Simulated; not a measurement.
# Ag5Ba, a composed functional: a self-consistent calculation at fixed positions

Program: an electronic-structure code (development build), plane waves with its own PAW datasets. The cell is strained, with displaced atoms. It was generated, and needn't be a real material.

## Input

Lengths are in Å, energies in eV and positions fractional. Keys for the starting density, mixing and convergence are left out.

```yaml
crystal:
  lattice:
    - [5.844195, -0.001727, 0.018424]
    - [-2.923593, 5.099044, 0.012588]
    - [0.014962, 0.020441, 4.753542]
  atoms:
    - { symbol: Ag, position: [0.487159, 0.03513, 0.485252] }
    - { symbol: Ag, position: [0.504638, 0.490728, 0.504901] }
    - { symbol: Ag, position: [0.988645, 0.48216, 0.498359] }
    - { symbol: Ba, position: [0.958934, 0.975224, 0.016166] }
    - { symbol: Ag, position: [0.368462, 0.700709, 0.027919] }
    - { symbol: Ag, position: [0.686819, 0.377976, 0.016881] }
kpoints:
  mp_grid: { grid: [4, 4, 4], shift: [0.5, 0.0, 0.0] }
magnetization:
  spin_polarized: false
scf:
  occupations: { method: fermi_dirac }
  lower_state_search: "off"
hamiltonian:
  pseudopotentials: { kind: paw }
  xc:
    exchange: { pbe: { weight: 1.0, kappa: 0.719, mu: 0.1834 } }
    correlation: pbe
basis:
  ecutwfc: 420
```

## Result

- Free energy: -43716.8893 eV per cell, -7286.1482 eV per atom (its zero depends on the PAW datasets)
- Energy extrapolated to zero smearing: -43716.8530 eV per cell
- Valence electrons: 105
- k-points at the start of the run: 32
- Spin: not polarised

Electrons near each atom are the smooth valence density's integral over a sphere (radii in Å: Ag 1.40, Ba 1.40). The spheres may overlap, only waves up to 11 Å⁻¹ are summed, and the values aren't ionic charges.

| Atom | Electrons |
|---|---|
| Ag 1 | 18.05 |
| Ag 2 | 18.07 |
| Ag 3 | 18.02 |
| Ba 4 | 7.36 |
| Ag 5 | 18.02 |
| Ag 6 | 18.08 |

Long-wave Fourier components of the smooth valence density, as the integral over the cell of the density times exp(-iG·r), in electrons:

| h k l | d, Å | Re | Im |
|---|---|---|---|
| 0 1 0 | 5.098 | -26.9 | -1.11 |
| 1 -1 0 | 5.072 | -23.1 | -5.96 |
| 1 0 0 | 5.069 | -27.4 | 5.02 |
| 0 0 1 | 4.753 | -10.1 | -6.26 |
| 0 1 1 | 3.492 | 5.43 | 9.36 |
| 1 0 1 | 3.484 | 2.96 | 6.01 |
| 1 -1 1 | 3.470 | 6.25 | 7.30 |
| 1 -1 -1 | 3.466 | 5.36 | 1.12 |
| 0 1 -1 | 3.462 | 3.21 | 9.66 |
| 1 0 -1 | 3.451 | 3.75 | 0.98 |
| 1 -2 0 | 2.939 | 15.9 | 1.34 |
| 1 1 0 | 2.937 | 13.5 | -9.06 |
| 2 -1 0 | 2.922 | 14.2 | 4.32 |
| 0 2 0 | 2.549 | 25.3 | 4.36 |

This state isn't known to be the ground state.
